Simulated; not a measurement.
# Ge2Ag2La2, a composed functional: a self-consistent calculation at fixed positions

Program: an electronic-structure code (development build), plane waves with its own PAW datasets. The cell is strained, with displaced atoms. It was generated, and needn't be a real material.

## Input

Lengths are in Å, energies in eV and positions fractional. Keys for the starting density, mixing and convergence are left out.

```yaml
crystal:
  lattice:
    - [2.206919, 3.889993, -0.040984]
    - [-2.267587, 3.92502, 0.000595]
    - [-0.072026, -0.040394, 7.858064]
  atoms:
    - { symbol: Ge, position: [0.370972, 0.349977, 0.474092] }
    - { symbol: Ge, position: [0.666621, 0.643118, 0.945218] }
    - { symbol: Ag, position: [0.273661, 0.381552, 0.992606] }
    - { symbol: Ag, position: [0.722135, 0.617993, 0.510878] }
    - { symbol: La, position: [0.985814, 0.997546, 0.260757] }
    - { symbol: La, position: [0.955199, 0.002981, 0.744693] }
kpoints:
  mp_grid: { grid: [5, 5, 3], shift: [0.5, 0.0, 0.5] }
magnetization:
  spin_polarized: false
scf:
  occupations: { method: gaussian, width: 0.0426 }
  lower_state_search: "off"
hamiltonian:
  pseudopotentials: { kind: paw }
  xc: { exchange: { b88: 0.65, rpbe: 0.35 }, correlation: lda }
basis:
  ecutwfc: 420
```

## Result

- Free energy: -36666.0506 eV per cell, -6111.0084 eV per atom (its zero depends on the PAW datasets)
- Energy extrapolated to zero smearing: -36666.0506 eV per cell
- Valence electrons: 88
- k-points at the start of the run: 38
- Spin: not polarised

Electrons near each atom are the smooth valence density's integral over a sphere (radii in Å: Ge 1.40, Ag 1.40, La 1.40). The spheres may overlap, only waves up to 11 Å⁻¹ are summed, and the values aren't ionic charges.

| Atom | Electrons |
|---|---|
| Ge 1 | 13.25 |
| Ge 2 | 13.21 |
| Ag 3 | 18.32 |
| Ag 4 | 18.34 |
| La 5 | 8.24 |
| La 6 | 8.32 |

Long-wave Fourier components of the smooth valence density, as the integral over the cell of the density times exp(-iG·r), in electrons:

| h k l | d, Å | Re | Im |
|---|---|---|---|
| 0 0 1 | 7.857 | -1.49 | 4.39 |
| 0 0 2 | 3.928 | 37.0 | 10.5 |
| 0 1 0 | 3.909 | -23.7 | -0.37 |
| 1 1 0 | 3.907 | -11.0 | 2.54 |
| 1 0 0 | 3.856 | -6.75 | 3.62 |
| 0 1 1 | 3.515 | -4.86 | -4.92 |
| 1 1 -1 | 3.513 | -7.20 | 5.63 |
| 1 0 -1 | 3.491 | 7.75 | -10.4 |
| 0 1 -1 | 3.485 | 3.74 | -0.21 |
| 1 1 1 | 3.484 | 1.97 | 1.59 |
| 1 0 1 | 3.433 | -3.54 | -12.3 |
| 0 1 2 | 2.786 | -34.4 | -6.38 |
| 1 1 -2 | 2.785 | -24.4 | 2.81 |
| 1 0 -2 | 2.782 | -20.0 | 3.14 |

This state isn't known to be the ground state.
